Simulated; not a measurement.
# TbClO6Ba2, a composed functional: a self-consistent calculation at fixed positions

Program: an electronic-structure code (development build), plane waves with its own PAW datasets. The cell is a known structure type with other elements put in, at an estimated volume. It was generated, and needn't be a real material.

## Input

Lengths are in Å, energies in eV and positions fractional. Keys for the starting density, mixing and convergence are left out.

```yaml
crystal:
  lattice:
    - [0.0, 4.318429, 4.318429]
    - [4.318429, 0.0, 4.318429]
    - [4.318429, 4.318429, 0.0]
  atoms:
    - { symbol: Tb, position: [0.5, 0.5, 0.5] }
    - { symbol: Cl, position: [0.0, 0.0, 0.0] }
    - { symbol: O, position: [0.765, 0.235, 0.235] }
    - { symbol: O, position: [0.235, 0.765, 0.235] }
    - { symbol: O, position: [0.235, 0.765, 0.765] }
    - { symbol: O, position: [0.765, 0.235, 0.765] }
    - { symbol: O, position: [0.235, 0.235, 0.765] }
    - { symbol: O, position: [0.765, 0.765, 0.235] }
    - { symbol: Ba, position: [0.25, 0.25, 0.25] }
    - { symbol: Ba, position: [0.75, 0.75, 0.75] }
kpoints:
  mp_grid: { grid: [4, 4, 4], shift: [0.0, 0.0, 0.0] }
magnetization:
  spin_polarized: false
scf:
  occupations: { method: fermi_dirac }
hamiltonian:
  pseudopotentials: { kind: paw }
  xc: { exchange: r2scan, correlation: pbesol }
basis:
  ecutwfc: 500
```

## Result

- Free energy: -26420.1017 eV per cell, -2642.0102 eV per atom (its zero depends on the PAW datasets)
- Energy extrapolated to zero smearing: -26420.1011 eV per cell
- Valence electrons: 82
- k-points at the start of the run: 36 (the crystal's symmetry wasn't imposed)
- Spin: not polarised

Electrons near each atom are the smooth valence density's integral over a sphere (radii in Å: Tb 1.40, Cl 1.28, O 0.95, Ba 1.40). The spheres may overlap, only waves up to 11 Å⁻¹ are summed, and the values aren't ionic charges.

| Atom | Electrons |
|---|---|
| Tb 1 | 16.84 |
| Cl 2 | 6.08 |
| O 3 | 5.59 |
| O 4 | 5.59 |
| O 5 | 5.59 |
| O 6 | 5.59 |
| O 7 | 5.59 |
| O 8 | 5.59 |
| Ba 9 | 7.30 |
| Ba 10 | 7.30 |

Long-wave Fourier components of the smooth valence density, as its integral over the cell times exp(-iG·r), in electrons:

| h k l | d, Å | Re | Im |
|---|---|---|---|
| 0 0 1 | 4.987 | -7.03 | 0.00 |
| 0 1 0 | 4.987 | -7.03 | 0.00 |
| 1 0 0 | 4.987 | -7.03 | 0.00 |
| 1 1 1 | 4.987 | -7.03 | 0.00 |
| 0 1 1 | 4.318 | 18.5 | 0.00 |
| 1 0 1 | 4.318 | 18.5 | 0.00 |
| 1 1 0 | 4.318 | 18.5 | 0.00 |
| 0 1 -1 | 3.054 | 13.0 | 0.00 |
| 1 0 -1 | 3.054 | 13.0 | 0.00 |
| 1 1 2 | 3.054 | 13.0 | 0.00 |
| 1 2 1 | 3.054 | 13.0 | 0.00 |
| 1 -1 0 | 3.054 | 13.0 | 0.00 |
| 2 1 1 | 3.054 | 13.0 | 0.00 |
| 0 1 2 | 2.604 | -8.53 | 0.00 |

This state isn't known to be the ground state.
